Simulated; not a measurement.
# ClIn2EuO4, PBE: a self-consistent calculation at fixed positions

Program: an electronic-structure code (development build), plane waves with its own PAW datasets. The cell is a known structure type with other elements put in, at an estimated volume. It was generated, and needn't be a real material.

## Input

Lengths are in Å, energies in eV and positions fractional. Keys for the starting density, mixing and convergence are left out.

```yaml
crystal:
  lattice:
    - [3.780013, 0.0, 0.0]
    - [0.0, 3.780013, 0.0]
    - [0.0, 0.0, 8.893864]
  atoms:
    - { symbol: Cl, position: [0.0, 0.0, 0.5] }
    - { symbol: In, position: [0.5, 0.5, 0.7257] }
    - { symbol: In, position: [0.5, 0.5, 0.2743] }
    - { symbol: Eu, position: [0.0, 0.0, 0.0] }
    - { symbol: O, position: [0.5, 0.0, 0.847] }
    - { symbol: O, position: [0.0, 0.5, 0.847] }
    - { symbol: O, position: [0.5, 0.0, 0.153] }
    - { symbol: O, position: [0.0, 0.5, 0.153] }
kpoints:
  mp_grid: { grid: [5, 5, 2], shift: [0.0, 0.0, 0.0] }
magnetization:
  spin_polarized: false
scf:
  occupations: { method: cold, width: 0.0213 }
  lower_state_search: "off"
hamiltonian:
  pseudopotentials: { kind: paw }
  xc: pbe
basis:
  ecutwfc: 420
```

## Result

- Free energy: -23308.3917 eV per cell, -2913.5490 eV per atom (its zero depends on the PAW datasets)
- Energy extrapolated to zero smearing: -23308.3920 eV per cell
- Valence electrons: 74
- k-points at the start of the run: 12
- Spin: not polarised

Electrons near each atom are the smooth valence density's integral over a sphere (radii in Å: Cl 1.28, In 1.40, Eu 1.40, O 0.95). The spheres may overlap, only waves up to 11 Å⁻¹ are summed, and the values aren't ionic charges.

| Atom | Electrons |
|---|---|
| Cl 1 | 6.11 |
| In 2 | 11.42 |
| In 3 | 11.42 |
| Eu 4 | 14.90 |
| O 5 | 5.67 |
| O 6 | 5.67 |
| O 7 | 5.67 |
| O 8 | 5.67 |

Long-wave Fourier components of the smooth valence density, as its integral over the cell times exp(-iG·r), in electrons:

| h k l | d, Å | Re | Im |
|---|---|---|---|
| 0 0 1 | 8.894 | 18.9 | 0.00 |
| 0 0 2 | 4.447 | -8.22 | 0.00 |
| 0 1 0 | 3.780 | -1.59 | 0.00 |
| 1 0 0 | 3.780 | -1.59 | 0.00 |
| 0 1 1 | 3.479 | 9.17 | 0.00 |
| 0 1 -1 | 3.479 | 9.17 | 0.00 |
| 1 0 1 | 3.479 | 9.17 | 0.00 |
| 1 0 -1 | 3.479 | 9.17 | 0.00 |
| 0 0 3 | 2.965 | -4.85 | 0.00 |
| 0 1 2 | 2.880 | 26.4 | 0.00 |
| 0 1 -2 | 2.880 | 26.4 | 0.00 |
| 1 0 2 | 2.880 | 26.4 | 0.00 |
| 1 0 -2 | 2.880 | 26.4 | 0.00 |
| 1 1 0 | 2.673 | 8.30 | 0.00 |

A later search on this cell and these settings reached a state 1.7 meV per atom lower, so the state above isn't the ground state.
